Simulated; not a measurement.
# Co4B4Y2, PBE: a self-consistent calculation at fixed positions

Program: an electronic-structure code (development build), plane waves with its own PAW datasets. The cell is strained, with displaced atoms. It was generated, and needn't be a real material.

## Input

Lengths are in Å, energies in eV and positions fractional. Keys for the starting density, mixing and convergence are left out.

```yaml
crystal:
  lattice:
    - [-1.815202, 1.818438, 4.760452]
    - [3.633247, -0.00248, 0.002032]
    - [-0.004959, 7.260433, 0.003192]
  atoms:
    - { symbol: Co, position: [0.527631, 0.197621, 0.646551] }
    - { symbol: Co, position: [0.542571, 0.247849, 0.090558] }
    - { symbol: Co, position: [0.504481, 0.785882, 0.887879] }
    - { symbol: Co, position: [0.48325, 0.690443, 0.403057] }
    - { symbol: B, position: [0.744119, 0.373515, 0.288738] }
    - { symbol: B, position: [0.756261, 0.418539, 0.83647] }
    - { symbol: B, position: [0.211373, 0.585692, 0.221546] }
    - { symbol: B, position: [0.244208, 0.611203, 0.685323] }
    - { symbol: "Y", position: [0.989009, 0.969474, 0.97837] }
    - { symbol: "Y", position: [0.975076, 0.004079, 0.465775] }
kpoints:
  mp_grid: { grid: [4, 5, 3], shift: [0.5, 0.5, 0.0] }
magnetization:
  spin_polarized: false
scf:
  occupations: { method: fermi_dirac }
  lower_state_search: "off"
hamiltonian:
  pseudopotentials: { kind: paw }
  xc: pbe
basis:
  ecutwfc: 420
```

## Result

- Free energy: -28827.0936 eV per cell, -2882.7094 eV per atom (its zero depends on the PAW datasets)
- Energy extrapolated to zero smearing: -28826.9710 eV per cell
- Valence electrons: 102
- k-points at the start of the run: 30
- Spin: not polarised

Electrons near each atom are the smooth valence density's integral over a sphere (radii in Å: Co 1.39, B 1.15, Y 1.40). The spheres may overlap, only waves up to 11 Å⁻¹ are summed, and the values aren't ionic charges.

| Atom | Electrons |
|---|---|
| Co 1 | 17.01 |
| Co 2 | 17.33 |
| Co 3 | 17.13 |
| Co 4 | 17.03 |
| B 5 | 2.74 |
| B 6 | 3.14 |
| B 7 | 2.62 |
| B 8 | 2.72 |
| Y 9 | 9.06 |
| Y 10 | 9.09 |

Long-wave Fourier components of the smooth valence density, as its integral over the cell times exp(-iG·r), in electrons:

| h k l | d, Å | Re | Im |
|---|---|---|---|
| 0 0 1 | 6.782 | 3.13 | 4.10 |
| 1 0 1 | 4.781 | -2.85 | -2.19 |
| 1 0 0 | 4.761 | -42.7 | 7.27 |
| 0 1 0 | 3.396 | 9.27 | 0.36 |
| 1 -1 0 | 3.393 | -1.57 | 1.57 |
| 1 0 2 | 3.393 | 4.14 | 4.86 |
| 0 0 2 | 3.391 | 15.3 | 5.42 |
| 1 0 -1 | 3.372 | -1.20 | 8.70 |
| 1 -1 1 | 3.204 | -2.19 | -13.3 |
| 0 1 1 | 3.202 | 4.26 | 4.58 |
| 0 1 -1 | 2.894 | 2.53 | -10.1 |
| 1 -1 -1 | 2.889 | -5.23 | 0.27 |
| 1 -1 2 | 2.570 | -28.8 | 15.6 |
| 0 1 2 | 2.566 | -32.4 | 1.70 |

This state isn't known to be the ground state.
